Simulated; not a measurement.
# Sb6La8, r2SCAN: a self-consistent calculation at fixed positions

Program: an electronic-structure code (development build), plane waves with its own PAW datasets. The cell is a known structure type with other elements put in, at an estimated volume. It was generated, and needn't be a real material.

## Input

Lengths are in Å, energies in eV and positions fractional. Keys for the starting density, mixing and convergence are left out.

```yaml
crystal:
  lattice:
    - [-4.689991, 4.689991, 4.689991]
    - [4.689991, -4.689991, 4.689991]
    - [4.689991, 4.689991, -4.689991]
  atoms:
    - { symbol: Sb, position: [0.25, 0.625, 0.375] }
    - { symbol: Sb, position: [0.375, 0.25, 0.625] }
    - { symbol: Sb, position: [0.75, 0.875, 0.125] }
    - { symbol: Sb, position: [0.125, 0.75, 0.875] }
    - { symbol: Sb, position: [0.625, 0.375, 0.25] }
    - { symbol: Sb, position: [0.875, 0.125, 0.75] }
    - { symbol: La, position: [0.148, 0.148, 0.148] }
    - { symbol: La, position: [0.852, 0.5, 0.0] }
    - { symbol: La, position: [0.5, 0.0, 0.352] }
    - { symbol: La, position: [0.0, 0.852, 0.5] }
    - { symbol: La, position: [0.352, 0.5, 0.0] }
    - { symbol: La, position: [0.648, 0.648, 0.648] }
    - { symbol: La, position: [0.0, 0.352, 0.5] }
    - { symbol: La, position: [0.5, 0.0, 0.852] }
kpoints:
  mp_grid: { grid: [3, 3, 3], shift: [0.0, 0.0, 0.0] }
magnetization:
  spin_polarized: false
scf:
  occupations: { method: fermi_dirac }
  lower_state_search: "off"
hamiltonian:
  pseudopotentials: { kind: paw }
  xc: r2scan
basis:
  ecutwfc: 500
```

## Result

- Free energy: -89129.9960 eV per cell, -6366.4283 eV per atom (its zero depends on the PAW datasets)
- Energy extrapolated to zero smearing: -89129.7984 eV per cell
- Valence electrons: 178
- k-points at the start of the run: 4
- Spin: not polarised

Electrons near each atom are the smooth valence density's integral over a sphere (radii in Å: Sb 1.40, La 1.40). The spheres may overlap, only waves up to 11 Å⁻¹ are summed, and the values aren't ionic charges.

| Atom | Electrons |
|---|---|
| Sb 1 | 13.37 |
| Sb 2 | 13.37 |
| Sb 3 | 13.37 |
| Sb 4 | 13.37 |
| Sb 5 | 13.37 |
| Sb 6 | 13.37 |
| La 7 | 8.27 |
| La 8 | 8.27 |
| La 9 | 8.27 |
| La 10 | 8.27 |
| La 11 | 8.27 |
| La 12 | 8.27 |
| La 13 | 8.27 |
| La 14 | 8.27 |

Long-wave Fourier components of the smooth valence density, as its integral over the cell times exp(-iG·r), in electrons:

| h k l | d, Å | Re | Im |
|---|---|---|---|
| 0 2 -1 | 3.829 | -7.00 | 19.5 |
| 1 1 0 | 3.829 | 7.00 | 19.5 |
| 1 1 -2 | 3.829 | -7.00 | -19.5 |
| 2 0 -1 | 3.829 | 7.00 | -19.5 |
| 0 1 1 | 3.829 | 7.00 | 19.5 |
| 0 1 -2 | 3.829 | 7.00 | 19.5 |
| 1 0 1 | 3.829 | 7.00 | 19.5 |
| 1 0 -2 | 3.829 | -7.00 | -19.5 |
| 1 -2 0 | 3.829 | 7.00 | 19.5 |
| 1 -2 1 | 3.829 | -7.00 | -19.5 |
| 2 -1 0 | 3.829 | -7.00 | 19.5 |
| 2 -1 -1 | 3.829 | -7.00 | 19.5 |
| 0 0 2 | 3.316 | -5.92 | 0.00 |
| 0 2 0 | 3.316 | -5.92 | 0.00 |

This state isn't known to be the ground state.
